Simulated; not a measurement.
# Al2Sn2Sr3P, PBEsol: a self-consistent calculation at fixed positions

Program: an electronic-structure code (development build), plane waves with its own PAW datasets. The cell is a crystal's, with a point defect. It was generated, and needn't be a real material.

## Input

Lengths are in Å, energies in eV and positions fractional. Keys for the starting density, mixing and convergence are left out.

```yaml
crystal:
  lattice:
    - [0.041983, 0.140978, 5.260019]
    - [4.722915, -0.019949, 0.036878]
    - [2.295666, 10.188553, -2.333469]
  atoms:
    - { symbol: Al, position: [0.445302, 0.054053, 0.886875] }
    - { symbol: Al, position: [0.548519, 0.969312, 0.117446] }
    - { symbol: Sn, position: [0.3487, 0.665513, 0.713715] }
    - { symbol: Sn, position: [0.60186, 0.350103, 0.268877] }
    - { symbol: Sr, position: [0.052961, 0.501626, 0.008565] }
    - { symbol: Sr, position: [0.189892, 0.803299, 0.38197] }
    - { symbol: Sr, position: [0.820511, 0.191583, 0.63725] }
    - { symbol: P, position: [0.307825, 0.13972, 0.553017] }
kpoints:
  mp_grid: { grid: [4, 4, 2], shift: [0.5, 0.5, 0.0] }
magnetization:
  spin_polarized: false
scf:
  occupations: { method: methfessel_paxton, width: 0.0707 }
  lower_state_search: "off"
hamiltonian:
  pseudopotentials: { kind: paw }
  xc: pbesol
total_charge: -1
basis:
  ecutwfc: 420
```

## Result

- Free energy: -24160.8983 eV per cell, -3020.1123 eV per atom (its zero depends on the PAW datasets)
- Energy extrapolated to zero smearing: -24160.8980 eV per cell
- Valence electrons: 70
- k-points at the start of the run: 16
- Spin: not polarised

Electrons near each atom are the smooth valence density's integral over a sphere (radii in Å: Al 1.40, Sn 1.40, Sr 1.40, P 1.39). The spheres may overlap, only waves up to 11 Å⁻¹ are summed, and the values aren't ionic charges.

| Atom | Electrons |
|---|---|
| Al 1 | 2.01 |
| Al 2 | 2.08 |
| Sn 3 | 12.33 |
| Sn 4 | 12.30 |
| Sr 5 | 8.00 |
| Sr 6 | 8.11 |
| Sr 7 | 8.14 |
| P 8 | 4.65 |

Long-wave Fourier components of the smooth valence density, as its integral over the cell times exp(-iG·r), in electrons:

| h k l | d, Å | Re | Im |
|---|---|---|---|
| 0 0 1 | 10.258 | -8.58 | 1.49 |
| 1 0 0 | 5.157 | -7.79 | -8.56 |
| 0 0 2 | 5.129 | -11.3 | -5.34 |
| 1 0 -1 | 5.025 | -3.77 | 0.36 |
| 0 1 0 | 4.611 | -8.81 | -2.26 |
| 0 1 1 | 4.593 | -15.1 | 3.15 |
| 1 0 1 | 4.279 | 11.4 | 4.77 |
| 1 0 -2 | 4.062 | 12.6 | -4.56 |
| 0 1 -1 | 3.903 | 0.15 | -1.48 |
| 0 1 2 | 3.869 | -0.28 | -0.14 |
| 1 1 0 | 3.541 | 19.9 | 2.85 |
| 1 -1 -1 | 3.484 | 20.3 | 5.73 |
| 0 0 3 | 3.419 | 19.8 | 1.23 |
| 1 1 1 | 3.378 | -10.1 | 2.73 |

This state isn't known to be the ground state.
